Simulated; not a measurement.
# Pt2Rh4, r2SCAN: a self-consistent calculation at fixed positions

Program: an electronic-structure code (development build), plane waves with its own PAW datasets. The cell is a known structure type with other elements put in, at an estimated volume. It was generated, and needn't be a real material.

## Input

Lengths are in Å, energies in eV and positions fractional. Keys for the starting density, mixing and convergence are left out.

```yaml
crystal:
  lattice:
    - [4.95331614, 0.0, 0.0]
    - [0.0, 5.00962959, 0.0]
    - [0.0, 0.0, 3.46489251]
  atoms:
    - { symbol: Pt, position: [0.0, 0.0, 0.0] }
    - { symbol: Pt, position: [0.5, 0.5, 0.5] }
    - { symbol: Rh, position: [0.29, 0.31, 0.0] }
    - { symbol: Rh, position: [0.71, 0.69, 0.0] }
    - { symbol: Rh, position: [0.79, 0.19, 0.5] }
    - { symbol: Rh, position: [0.21, 0.81, 0.5] }
kpoints:
  mp_grid: { grid: [4, 4, 5], shift: [0.0, 0.5, 0.5] }
magnetization:
  spin_polarized: false
scf:
  occupations: { method: fermi_dirac }
  lower_state_search: "off"
hamiltonian:
  pseudopotentials: { kind: paw }
  xc: r2scan
basis:
  ecutwfc: 500
```

## Result

- Free energy: -50717.8707 eV per cell, -8452.9784 eV per atom (its zero depends on the PAW datasets)
- Energy extrapolated to zero smearing: -50717.7447 eV per cell
- Valence electrons: 104
- k-points at the start of the run: 18
- Spin: not polarised

Electrons near each atom are the smooth valence density's integral over a sphere (radii in Å: Pt 1.40, Rh 1.40). The spheres may overlap, only waves up to 11 Å⁻¹ are summed, and the values aren't ionic charges.

| Atom | Electrons |
|---|---|
| Pt 1 | 18.91 |
| Pt 2 | 18.91 |
| Rh 3 | 17.32 |
| Rh 4 | 17.32 |
| Rh 5 | 17.32 |
| Rh 6 | 17.32 |

Long-wave Fourier components of the smooth valence density, as its integral over the cell times exp(-iG·r), in electrons:

| h k l | d, Å | Re | Im |
|---|---|---|---|
| 1 1 0 | 3.522 | 28.9 | 0.00 |
| 1 -1 0 | 3.522 | 28.9 | 0.00 |
| 0 1 1 | 2.850 | 5.47 | 0.00 |
| 0 1 -1 | 2.850 | 5.47 | 0.00 |
| 1 0 1 | 2.839 | 10.3 | 0.00 |
| 1 0 -1 | 2.839 | 10.3 | 0.00 |
| 0 2 0 | 2.505 | -8.43 | 0.00 |
| 2 0 0 | 2.477 | -13.6 | 0.00 |
| 1 1 1 | 2.470 | -32.0 | 0.00 |
| 1 1 -1 | 2.470 | -32.0 | 0.00 |
| 1 -1 1 | 2.470 | 32.0 | 0.00 |
| 1 -1 -1 | 2.470 | 32.0 | 0.00 |
| 1 2 0 | 2.235 | 20.9 | 0.00 |
| 1 -2 0 | 2.235 | -20.9 | 0.00 |

This state isn't known to be the ground state.
